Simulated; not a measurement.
# LuBi2O4Br, a composed functional: a self-consistent calculation at fixed positions

Program: an electronic-structure code (development build), plane waves with its own PAW datasets. The cell is strained, with displaced atoms. It was generated, and needn't be a real material.

## Input

Lengths are in Å, energies in eV and positions fractional. Keys for the starting density, mixing and convergence are left out.

```yaml
crystal:
  lattice:
    - [3.947858, 0.071077, 0.014837]
    - [0.071077, 3.906702, 0.017192]
    - [0.03523, 0.040822, 8.760624]
  atoms:
    - { symbol: Lu, position: [0.035509, 0.947636, 0.014644] }
    - { symbol: Bi, position: [0.526703, 0.48177, 0.738332] }
    - { symbol: Bi, position: [0.479455, 0.467081, 0.265833] }
    - { symbol: O, position: [0.506675, 0.969577, 0.865658] }
    - { symbol: O, position: [0.039286, 0.449345, 0.862948] }
    - { symbol: O, position: [0.510032, 0.986497, 0.140994] }
    - { symbol: O, position: [0.025501, 0.455241, 0.16396] }
    - { symbol: Br, position: [0.938922, 0.993662, 0.499632] }
kpoints:
  mp_grid: { grid: [5, 5, 2], shift: [0.5, 0.0, 0.5] }
magnetization:
  spin_polarized: false
scf:
  occupations: { method: fermi_dirac, width: 0.0294 }
  lower_state_search: "off"
hamiltonian:
  pseudopotentials: { kind: paw }
  xc: { exchange: { pbe: 0.67, rpw86: 0.33 }, correlation: pbe }
basis:
  ecutwfc: 420
```

## Result

- Free energy: -44681.8376 eV per cell, -5585.2297 eV per atom (its zero depends on the PAW datasets)
- Energy extrapolated to zero smearing: -44681.8376 eV per cell
- Valence electrons: 86
- k-points at the start of the run: 25
- Spin: not polarised

Electrons near each atom are the smooth valence density's integral over a sphere (radii in Å: Lu 1.40, Bi 1.40, O 0.95, Br 1.40). The spheres may overlap, only waves up to 11 Å⁻¹ are summed, and the values aren't ionic charges.

| Atom | Electrons |
|---|---|
| Lu 1 | 23.01 |
| Bi 2 | 12.72 |
| Bi 3 | 12.88 |
| O 4 | 5.70 |
| O 5 | 5.69 |
| O 6 | 5.74 |
| O 7 | 5.78 |
| Br 8 | 6.09 |

Long-wave Fourier components of the smooth valence density, as its integral over the cell times exp(-iG·r), in electrons:

| h k l | d, Å | Re | Im |
|---|---|---|---|
| 0 0 1 | 8.760 | 29.1 | -2.86 |
| 0 0 2 | 4.380 | -1.13 | -2.47 |
| 1 0 0 | 3.946 | 3.37 | -3.88 |
| 0 1 0 | 3.905 | 3.74 | 1.73 |
| 1 0 1 | 3.608 | 13.0 | -8.60 |
| 1 0 -1 | 3.588 | 18.4 | -4.40 |
| 0 1 1 | 3.578 | 15.8 | 3.90 |
| 0 1 -1 | 3.555 | 17.1 | 6.80 |
| 1 0 2 | 2.943 | 32.8 | -5.68 |
| 0 1 2 | 2.928 | 35.6 | 4.79 |
| 1 0 -2 | 2.921 | 32.1 | 0.53 |
| 0 0 3 | 2.920 | 1.78 | -2.19 |
| 0 1 -2 | 2.902 | 33.4 | 12.2 |
| 1 1 0 | 2.827 | 15.7 | 3.21 |

This state isn't known to be the ground state.
